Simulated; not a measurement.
# SHf, r2SCAN: a self-consistent calculation at fixed positions

Program: an electronic-structure code (development build), plane waves with its own PAW datasets. The cell is a known structure type with other elements put in, at an estimated volume, with no exact symmetry. It was generated, and needn't be a real material.

## Input

Lengths are in Å, energies in eV and positions fractional. Keys for the starting density, mixing and convergence are left out.

```yaml
crystal:
  lattice:
    - [-0.00702595, 2.62890436, 2.62992541]
    - [2.63143576, 0.0019089, 2.62098957]
    - [2.64918116, 2.63771492, -0.01583749]
  atoms:
    - { symbol: S, position: [0.999627, 0.022348, 0.003508] }
    - { symbol: Hf, position: [0.495389, 0.517554, 0.452054] }
kpoints:
  mp_grid: { grid: [6, 6, 6], shift: [0.5, 0.0, 0.0] }
magnetization:
  spin_polarized: false
scf:
  occupations: { method: fermi_dirac, width: 0.0504 }
  lower_state_search: "off"
hamiltonian:
  pseudopotentials: { kind: paw }
  xc: r2scan
basis:
  ecutwfc: 500
```

## Result

- Free energy: -16641.2233 eV per cell, -8320.6117 eV per atom (its zero depends on the PAW datasets)
- Energy extrapolated to zero smearing: -16641.2176 eV per cell
- Valence electrons: 32
- k-points at the start of the run: 108
- Spin: not polarised

Electrons near each atom are the smooth valence density's integral over a sphere (radii in Å: S 1.32, Hf 1.40). The spheres may overlap, only waves up to 11 Å⁻¹ are summed, and the values aren't ionic charges.

| Atom | Electrons |
|---|---|
| S 1 | 5.69 |
| Hf 2 | 24.03 |

Long-wave Fourier components of the smooth valence density, as the integral over the cell of the density times exp(-iG·r), in electrons:

| h k l | d, Å | Re | Im |
|---|---|---|---|
| 0 0 1 | 3.061 | -14.1 | -5.35 |
| 1 0 0 | 3.047 | -14.8 | -0.51 |
| 1 1 1 | 3.036 | -14.4 | -4.32 |
| 0 1 0 | 3.033 | -14.7 | 1.54 |
| 0 1 1 | 2.644 | 17.6 | 2.70 |
| 1 1 0 | 2.633 | 17.8 | -1.56 |
| 1 0 1 | 2.632 | 17.0 | 5.10 |
| 1 0 -1 | 1.875 | 11.4 | -2.99 |
| 1 1 2 | 1.869 | 10.2 | 5.42 |
| 0 1 -1 | 1.864 | 10.7 | -4.50 |
| 1 -1 0 | 1.862 | 11.5 | 1.62 |
| 2 1 1 | 1.859 | 11.3 | 2.63 |
| 1 2 1 | 1.857 | 11.5 | 1.03 |
| 0 1 2 | 1.599 | -7.74 | -4.17 |

This state isn't known to be the ground state.
